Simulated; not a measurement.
# Na4Ag2Sb2, PBE: a self-consistent calculation at fixed positions

Program: an electronic-structure code (development build), plane waves with its own PAW datasets. The cell is strained, with displaced atoms. It was generated, and needn't be a real material.

## Input

Lengths are in Å, energies in eV and positions fractional. Keys for the starting density, mixing and convergence are left out.

```yaml
crystal:
  lattice:
    - [4.622816, 3.943197, -0.034876]
    - [4.652172, -3.977713, -0.044552]
    - [0.049348, -0.007068, -5.77145]
  atoms:
    - { symbol: Na, position: [0.714189, 0.035616, 0.758651] }
    - { symbol: Na, position: [0.303474, 0.056079, 0.226818] }
    - { symbol: Na, position: [0.960633, 0.681664, 0.23241] }
    - { symbol: Na, position: [0.040498, 0.376349, 0.816363] }
    - { symbol: Ag, position: [0.541404, 0.461534, 0.042445] }
    - { symbol: Ag, position: [0.43672, 0.550333, 0.512549] }
    - { symbol: Sb, position: [0.232043, 0.805757, 0.804038] }
    - { symbol: Sb, position: [0.794048, 0.162773, 0.222823] }
kpoints:
  mp_grid: { grid: [3, 3, 3], shift: [0.0, 0.5, 0.5] }
magnetization:
  spin_polarized: false
scf:
  occupations: { method: fermi_dirac }
  lower_state_search: "off"
hamiltonian:
  pseudopotentials: { kind: paw }
  xc: pbe
basis:
  ecutwfc: 420
```

## Result

- Free energy: -34097.3107 eV per cell, -4262.1638 eV per atom (its zero depends on the PAW datasets)
- Energy extrapolated to zero smearing: -34097.3097 eV per cell
- Valence electrons: 104
- k-points at the start of the run: 14
- Spin: not polarised

Electrons near each atom are the smooth valence density's integral over a sphere (radii in Å: Na 1.40, Ag 1.40, Sb 1.40). The spheres may overlap, only waves up to 11 Å⁻¹ are summed, and the values aren't ionic charges.

| Atom | Electrons |
|---|---|
| Na 1 | 8.30 |
| Na 2 | 8.29 |
| Na 3 | 8.27 |
| Na 4 | 8.28 |
| Ag 5 | 18.16 |
| Ag 6 | 18.06 |
| Sb 7 | 13.21 |
| Sb 8 | 13.28 |

Long-wave Fourier components of the smooth valence density, as the integral over the cell of the density times exp(-iG·r), in electrons:

| h k l | d, Å | Re | Im |
|---|---|---|---|
| 0 1 0 | 6.045 | -15.1 | -0.57 |
| 1 0 0 | 6.001 | -15.9 | -2.41 |
| 0 0 1 | 5.771 | 11.7 | -4.24 |
| 1 1 0 | 4.637 | 38.2 | 5.30 |
| 0 1 1 | 4.201 | -8.81 | -9.01 |
| 1 0 1 | 4.179 | 16.0 | 7.72 |
| 0 1 -1 | 4.147 | 11.4 | -7.33 |
| 1 0 -1 | 4.140 | -7.88 | 5.47 |
| 1 -1 0 | 3.960 | -1.13 | 4.11 |
| 1 1 1 | 3.645 | 1.94 | -2.70 |
| 1 1 -1 | 3.585 | -0.07 | -3.24 |
| 1 -1 -1 | 3.269 | 12.0 | -5.19 |
| 1 -1 1 | 3.262 | -20.9 | -23.2 |
| 0 2 0 | 3.022 | 17.4 | -9.39 |

This state isn't known to be the ground state.
